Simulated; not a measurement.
# Sb4Nd3Pt7, r2SCAN: a self-consistent calculation at fixed positions

Program: an electronic-structure code (development build), plane waves with its own PAW datasets. The cell is strained, with displaced atoms. It was generated, and needn't be a real material.

## Input

Lengths are in Å, energies in eV and positions fractional. Keys for the starting density, mixing and convergence are left out.

```yaml
crystal:
  lattice:
    - [-0.00517, 4.255435, 0.023532]
    - [8.188408, -2.137616, 0.013918]
    - [-1.813414, 2.085714, -8.047646]
  atoms:
    - { symbol: Sb, position: [0.392746, 0.146836, 0.418705] }
    - { symbol: Sb, position: [0.65735, 0.852667, 0.573651] }
    - { symbol: Nd, position: [0.189486, 0.667081, 0.295437] }
    - { symbol: Nd, position: [0.820771, 0.349263, 0.699338] }
    - { symbol: Nd, position: [0.52009, 0.021296, 0.006582] }
    - { symbol: Pt, position: [0.149353, 0.069487, 0.730569] }
    - { symbol: Pt, position: [0.791508, 0.92364, 0.28453] }
    - { symbol: Pt, position: [0.359209, 0.598863, 0.854524] }
    - { symbol: Pt, position: [0.614337, 0.405903, 0.160837] }
    - { symbol: Pt, position: [0.002979, 0.697175, 0.682377] }
    - { symbol: Pt, position: [0.01236, 0.276189, 0.292054] }
    - { symbol: Pt, position: [0.492947, 0.482762, 0.506148] }
    - { symbol: Sb, position: [0.192432, 0.324867, 0.982572] }
    - { symbol: Sb, position: [0.877117, 0.677094, 0.028402] }
kpoints:
  mp_grid: { grid: [5, 3, 3], shift: [0.5, 0.0, 0.5] }
magnetization:
  spin_polarized: false
scf:
  occupations: { method: fermi_dirac }
  lower_state_search: standard
hamiltonian:
  pseudopotentials: { kind: paw }
  xc: r2scan
basis:
  ecutwfc: 500
```

## Result

- Free energy: -135793.1033 eV per cell, -9699.5074 eV per atom (its zero depends on the PAW datasets)
- Energy extrapolated to zero smearing: -135792.5328 eV per cell
- Valence electrons: 228
- k-points at the start of the run: 23
- Spin: not polarised

Electrons near each atom are the smooth valence density's integral over a sphere (radii in Å: Sb 1.40, Nd 1.40, Pt 1.40). The spheres may overlap, only waves up to 11 Å⁻¹ are summed, and the values aren't ionic charges.

| Atom | Electrons |
|---|---|
| Sb 1 | 13.30 |
| Sb 2 | 13.27 |
| Nd 3 | 11.62 |
| Nd 4 | 11.61 |
| Nd 5 | 11.47 |
| Pt 6 | 17.09 |
| Pt 7 | 17.21 |
| Pt 8 | 17.34 |
| Pt 9 | 17.34 |
| Pt 10 | 17.09 |
| Pt 11 | 17.17 |
| Pt 12 | 17.04 |
| Sb 13 | 13.49 |
| Sb 14 | 13.54 |

Long-wave Fourier components of the smooth valence density, as its integral over the cell times exp(-iG·r), in electrons:

| h k l | d, Å | Re | Im |
|---|---|---|---|
| 0 0 1 | 8.053 | -6.66 | -3.05 |
| 0 1 0 | 7.981 | -19.2 | -2.28 |
| 0 1 -1 | 6.428 | 6.50 | 0.76 |
| 0 1 1 | 5.128 | -28.4 | -4.23 |
| 1 0 0 | 4.046 | 1.79 | -0.71 |
| 1 -1 1 | 4.034 | 0.35 | 0.99 |
| 0 0 2 | 4.027 | -14.7 | -3.16 |
| 0 2 0 | 3.990 | -1.99 | -2.10 |
| 0 1 -2 | 3.967 | -18.2 | -4.43 |
| 1 -1 0 | 3.944 | 21.3 | 0.47 |
| 0 2 -1 | 3.941 | -25.5 | -10.8 |
| 1 0 1 | 3.916 | 23.6 | 0.42 |
| 1 0 -1 | 3.374 | -11.7 | -11.3 |
| 1 -2 1 | 3.350 | -4.46 | 6.65 |

This state isn't known to be the ground state.
